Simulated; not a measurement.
# F6NaBiCs2, PBE: a self-consistent calculation at fixed positions

Program: an electronic-structure code (development build), plane waves with its own PAW datasets. The cell is disordered. It was generated, and needn't be a real material.

## Input

Lengths are in Å, energies in eV and positions fractional. Keys for the starting density, mixing and convergence are left out.

```yaml
crystal:
  lattice:
    - [6.865523, -0.11673, 0.481352]
    - [0.85785, 5.543111, 0.147249]
    - [1.230889, 1.583404, 5.540275]
  atoms:
    - { symbol: F, position: [0.488903, 0.751819, 0.443994] }
    - { symbol: F, position: [0.90044, 0.102487, 0.789736] }
    - { symbol: F, position: [0.050068, 0.250174, 0.888088] }
    - { symbol: F, position: [0.45606, 0.455205, 0.250742] }
    - { symbol: F, position: [0.491873, 0.76978, 0.146519] }
    - { symbol: F, position: [0.919902, 0.444816, 0.059292] }
    - { symbol: Na, position: [0.190328, 0.710267, 0.975771] }
    - { symbol: Bi, position: [0.271797, 0.113332, 0.361758] }
    - { symbol: Cs, position: [0.48676, 0.234598, 0.755089] }
    - { symbol: Cs, position: [0.9005, 0.718347, 0.560377] }
kpoints:
  mp_grid: { grid: [3, 4, 4], shift: [0.0, 0.0, 0.0] }
magnetization:
  spin_polarized: false
scf:
  occupations: { method: fermi_dirac }
  lower_state_search: "off"
hamiltonian:
  pseudopotentials: { kind: paw }
  xc: pbe
basis:
  ecutwfc: 420
```

## Result

- Free energy: -30067.4470 eV per cell, -3006.7447 eV per atom (its zero depends on the PAW datasets)
- Energy extrapolated to zero smearing: -30067.3510 eV per cell
- Valence electrons: 84
- k-points at the start of the run: 26
- Spin: not polarised

Electrons near each atom are the smooth valence density's integral over a sphere (radii in Å: F 0.96, Na 1.40, Bi 1.40, Cs 1.40). The spheres may overlap, only waves up to 11 Å⁻¹ are summed, and the values aren't ionic charges.

| Atom | Electrons |
|---|---|
| F 1 | 6.67 |
| F 2 | 6.64 |
| F 3 | 6.61 |
| F 4 | 6.64 |
| F 5 | 6.69 |
| F 6 | 6.62 |
| Na 7 | 8.18 |
| Bi 8 | 12.67 |
| Cs 9 | 6.75 |
| Cs 10 | 6.70 |

Long-wave Fourier components of the smooth valence density, as its integral over the cell times exp(-iG·r), in electrons:

| h k l | d, Å | Re | Im |
|---|---|---|---|
| 1 0 0 | 6.618 | -2.22 | -14.1 |
| 0 0 1 | 5.415 | 5.33 | -5.12 |
| 0 1 0 | 5.304 | 0.12 | -1.71 |
| 1 0 1 | 4.793 | 1.34 | 17.8 |
| 0 1 1 | 4.525 | -0.71 | 3.09 |
| 1 1 1 | 4.260 | -3.93 | 4.85 |
| 1 1 0 | 4.256 | -1.05 | -14.3 |
| 1 -1 0 | 4.031 | 2.39 | 4.47 |
| 1 0 -1 | 3.770 | 22.5 | -17.8 |
| 1 -1 -1 | 3.366 | -11.7 | 13.7 |
| 0 1 -1 | 3.325 | -16.9 | -8.33 |
| 2 0 0 | 3.309 | 16.9 | 13.1 |
| 2 0 1 | 3.184 | 7.16 | -4.60 |
| 1 -1 1 | 3.115 | -17.9 | 5.03 |

This state isn't known to be the ground state.
